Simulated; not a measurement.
# Sr2Cu3S2O2, PBE0: a self-consistent calculation at fixed positions

Program: an electronic-structure code (development build), plane waves with its own PAW datasets. The cell is strained, with displaced atoms. It was generated, and needn't be a real material.

## Input

Lengths are in Å, energies in eV and positions fractional. Keys for the starting density, mixing and convergence are left out.

```yaml
crystal:
  lattice:
    - [-0.041904, 3.841178, 0.079835]
    - [3.881221, -0.041904, 0.002942]
    - [1.912821, 1.714127, -8.983354]
  atoms:
    - { symbol: Sr, position: [0.562472, 0.555873, 0.833716] }
    - { symbol: Sr, position: [0.410619, 0.401452, 0.185898] }
    - { symbol: Cu, position: [0.988459, 0.005048, 0.015801] }
    - { symbol: S, position: [0.185077, 0.170113, 0.658784] }
    - { symbol: S, position: [0.84572, 0.827177, 0.347877] }
    - { symbol: Cu, position: [0.21543, 0.746772, 0.50091] }
    - { symbol: Cu, position: [0.802619, 0.267587, 0.500251] }
    - { symbol: O, position: [0.028816, 0.497959, 0.001743] }
    - { symbol: O, position: [0.521524, 0.040672, 0.983938] }
kpoints:
  mp_grid: { grid: [3, 3, 1], shift: [0, 0, 0] }
magnetization:
  spin_polarized: false
scf:
  occupations: { method: fermi_dirac }
hamiltonian:
  pseudopotentials: { kind: paw }
  xc: pbe0
basis:
  ecutwfc: 420
```

## Result

The hybrid ran on the mesh above. Its free energy and density were then corrected to a 5×5×2 mesh, by adding the change that a PBE run showed between the two meshes.

- Free energy: -29912.7275 eV per cell, -3323.6364 eV per atom (its zero depends on the PAW datasets)
- Valence electrons: 101
- k-points at the start of the run: 5
- Spin: not polarised

Electrons near each atom are the smooth valence density's integral over a sphere (radii in Å: Sr 1.40, Cu 1.40, S 1.32, O 0.95). The spheres may overlap, only waves up to 11 Å⁻¹ are summed, and the values aren't ionic charges.

| Atom | Electrons |
|---|---|
| Sr 1 | 8.27 |
| Sr 2 | 8.12 |
| Cu 3 | 19.30 |
| S 4 | 5.50 |
| S 5 | 5.57 |
| Cu 6 | 18.85 |
| Cu 7 | 18.84 |
| O 8 | 5.76 |
| O 9 | 5.77 |

Long-wave Fourier components of the smooth valence density, as its integral over the cell times exp(-iG·r), in electrons:

| h k l | d, Å | Re | Im |
|---|---|---|---|
| 0 0 1 | 9.019 | -4.91 | -1.47 |
| 0 0 2 | 4.510 | 49.3 | -1.40 |
| 0 1 0 | 3.795 | 6.68 | -3.14 |
| 0 1 1 | 3.792 | 11.5 | -3.71 |
| 1 0 0 | 3.786 | 17.4 | -0.79 |
| 1 0 1 | 3.723 | 0.96 | -1.34 |
| 1 0 -1 | 3.298 | 0.60 | 3.91 |
| 0 1 -1 | 3.264 | 10.9 | -0.94 |
| 0 1 2 | 3.257 | 8.29 | -3.38 |
| 1 0 2 | 3.176 | 18.6 | -2.99 |
| 0 0 3 | 3.006 | -10.3 | -1.41 |
| 1 -1 0 | 2.759 | -9.23 | 1.19 |
| 1 1 1 | 2.700 | -8.25 | 4.70 |
| 1 0 -2 | 2.685 | 30.8 | 5.41 |

This state isn't known to be the ground state.
